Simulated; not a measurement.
# Ge4Yb8, PBE: a self-consistent calculation at fixed positions

Program: an electronic-structure code (development build), plane waves with its own PAW datasets. The cell is a known structure type with other elements put in, then strained and with its atoms displaced. It was generated, and needn't be a real material.

## Input

Lengths are in Å, energies in eV and positions fractional. Keys for the starting density, mixing and convergence are left out.

```yaml
crystal:
  lattice:
    - [7.56782, 0.000245, -0.002542]
    - [0.000155, 4.790481, -0.005135]
    - [-0.002991, -0.009535, 8.899047]
  atoms:
    - { symbol: Ge, position: [0.25593, 0.253919, 0.095299] }
    - { symbol: Ge, position: [0.260929, 0.771969, 0.609608] }
    - { symbol: Ge, position: [0.741177, 0.262031, 0.395106] }
    - { symbol: Ge, position: [0.764265, 0.750372, 0.895041] }
    - { symbol: Yb, position: [0.012387, 0.239103, 0.662922] }
    - { symbol: Yb, position: [0.503124, 0.773886, 0.192639] }
    - { symbol: Yb, position: [0.499971, 0.291408, 0.810002] }
    - { symbol: Yb, position: [0.996132, 0.750965, 0.285464] }
    - { symbol: Yb, position: [0.850715, 0.262987, 0.080499] }
    - { symbol: Yb, position: [0.688288, 0.767105, 0.57643] }
    - { symbol: Yb, position: [0.366715, 0.23961, 0.410456] }
    - { symbol: Yb, position: [0.175512, 0.795945, 0.935906] }
kpoints:
  mp_grid: { grid: [3, 4, 2], shift: [0.0, 0.5, 0.5] }
magnetization:
  spin_polarized: false
scf:
  occupations: { method: fermi_dirac }
  lower_state_search: "off"
hamiltonian:
  pseudopotentials: { kind: paw }
  xc: pbe
basis:
  ecutwfc: 420
```

## Result

- Free energy: -127546.5320 eV per cell, -10628.8777 eV per atom (its zero depends on the PAW datasets)
- Energy extrapolated to zero smearing: -127546.2592 eV per cell
- Valence electrons: 248
- k-points at the start of the run: 12
- Spin: not polarised

Electrons near each atom are the smooth valence density's integral over a sphere (radii in Å: Ge 1.40, Yb 1.40). The spheres may overlap, only waves up to 11 Å⁻¹ are summed, and the values aren't ionic charges.

| Atom | Electrons |
|---|---|
| Ge 1 | 13.05 |
| Ge 2 | 12.91 |
| Ge 3 | 13.03 |
| Ge 4 | 12.94 |
| Yb 5 | 22.03 |
| Yb 6 | 22.03 |
| Yb 7 | 21.99 |
| Yb 8 | 22.01 |
| Yb 9 | 22.11 |
| Yb 10 | 22.09 |
| Yb 11 | 22.10 |
| Yb 12 | 22.13 |

Long-wave Fourier components of the smooth valence density, as its integral over the cell times exp(-iG·r), in electrons:

| h k l | d, Å | Re | Im |
|---|---|---|---|
| 0 0 1 | 8.899 | 1.67 | -5.66 |
| 1 0 0 | 7.568 | -1.12 | 1.36 |
| 1 0 -1 | 5.767 | 8.25 | -6.25 |
| 1 0 1 | 5.763 | 11.1 | -6.50 |
| 0 1 0 | 4.790 | 7.42 | -0.40 |
| 0 0 2 | 4.449 | 0.34 | -9.11 |
| 0 1 -1 | 4.222 | -8.49 | 6.36 |
| 0 1 1 | 4.214 | 5.49 | 3.56 |
| 1 1 0 | 4.048 | 0.85 | -3.76 |
| 1 -1 0 | 4.048 | 5.83 | -10.8 |
| 1 0 -2 | 3.837 | -3.18 | 15.9 |
| 1 0 2 | 3.834 | 11.8 | -16.5 |
| 2 0 0 | 3.784 | -1.58 | 8.57 |
| 1 1 -1 | 3.688 | 20.3 | -10.7 |

This state isn't known to be the ground state.
